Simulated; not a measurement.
# Th2TeN2, PBE: a self-consistent calculation at fixed positions

Program: an electronic-structure code (development build), plane waves with its own PAW datasets. The cell is strained, with displaced atoms. It was generated, and needn't be a real material.

## Input

Lengths are in Å, energies in eV and positions fractional. Keys for the starting density, mixing and convergence are left out.

```yaml
crystal:
  lattice:
    - [0.036656, 4.040002, -0.016741]
    - [3.999019, 0.036656, 0.060301]
    - [1.921992, 2.064938, -6.448085]
  atoms:
    - { symbol: Th, position: [0.386582, 0.363948, 0.312721] }
    - { symbol: Th, position: [0.76062, 0.617213, 0.675904] }
    - { symbol: Te, position: [0.991353, 0.015444, 0.987242] }
    - { symbol: "N", position: [0.303098, 0.729541, 0.507706] }
    - { symbol: "N", position: [0.738629, 0.187849, 0.540628] }
kpoints:
  mp_grid: { grid: [5, 5, 3], shift: [0.0, 0.5, 0.5] }
magnetization:
  spin_polarized: false
scf:
  occupations: { method: fermi_dirac }
  lower_state_search: "off"
hamiltonian:
  pseudopotentials: { kind: paw }
  xc: pbe
basis:
  ecutwfc: 420
```

## Result

- Free energy: -34222.7496 eV per cell, -6844.5499 eV per atom (its zero depends on the PAW datasets)
- Energy extrapolated to zero smearing: -34222.7496 eV per cell
- Valence electrons: 50
- k-points at the start of the run: 38
- Spin: not polarised

Electrons near each atom are the smooth valence density's integral over a sphere (radii in Å: Th 1.40, Te 1.40, N 1.02). The spheres may overlap, only waves up to 11 Å⁻¹ are summed, and the values aren't ionic charges.

| Atom | Electrons |
|---|---|
| Th 1 | 8.66 |
| Th 2 | 8.98 |
| Te 3 | 14.24 |
| N 4 | 5.07 |
| N 5 | 5.02 |

Long-wave Fourier components of the smooth valence density, as its integral over the cell times exp(-iG·r), in electrons:

| h k l | d, Å | Re | Im |
|---|---|---|---|
| 0 0 1 | 6.468 | -2.94 | 2.36 |
| 1 0 1 | 3.865 | 4.86 | 4.59 |
| 0 1 0 | 3.852 | 4.27 | -1.27 |
| 1 0 0 | 3.846 | 5.78 | 2.96 |
| 0 1 1 | 3.787 | 7.07 | -0.69 |
| 0 0 2 | 3.234 | 11.2 | -1.05 |
| 0 1 -1 | 2.976 | 15.0 | -2.08 |
| 1 0 2 | 2.961 | 15.9 | -0.86 |
| 1 0 -1 | 2.935 | 17.9 | -3.74 |
| 0 1 2 | 2.888 | 15.6 | 1.50 |
| 1 1 1 | 2.868 | 8.96 | -2.09 |
| 1 -1 0 | 2.815 | 8.01 | 0.73 |
| 1 1 0 | 2.637 | 12.1 | 1.29 |
| 1 -1 1 | 2.607 | 13.1 | -1.19 |

This state isn't known to be the ground state.
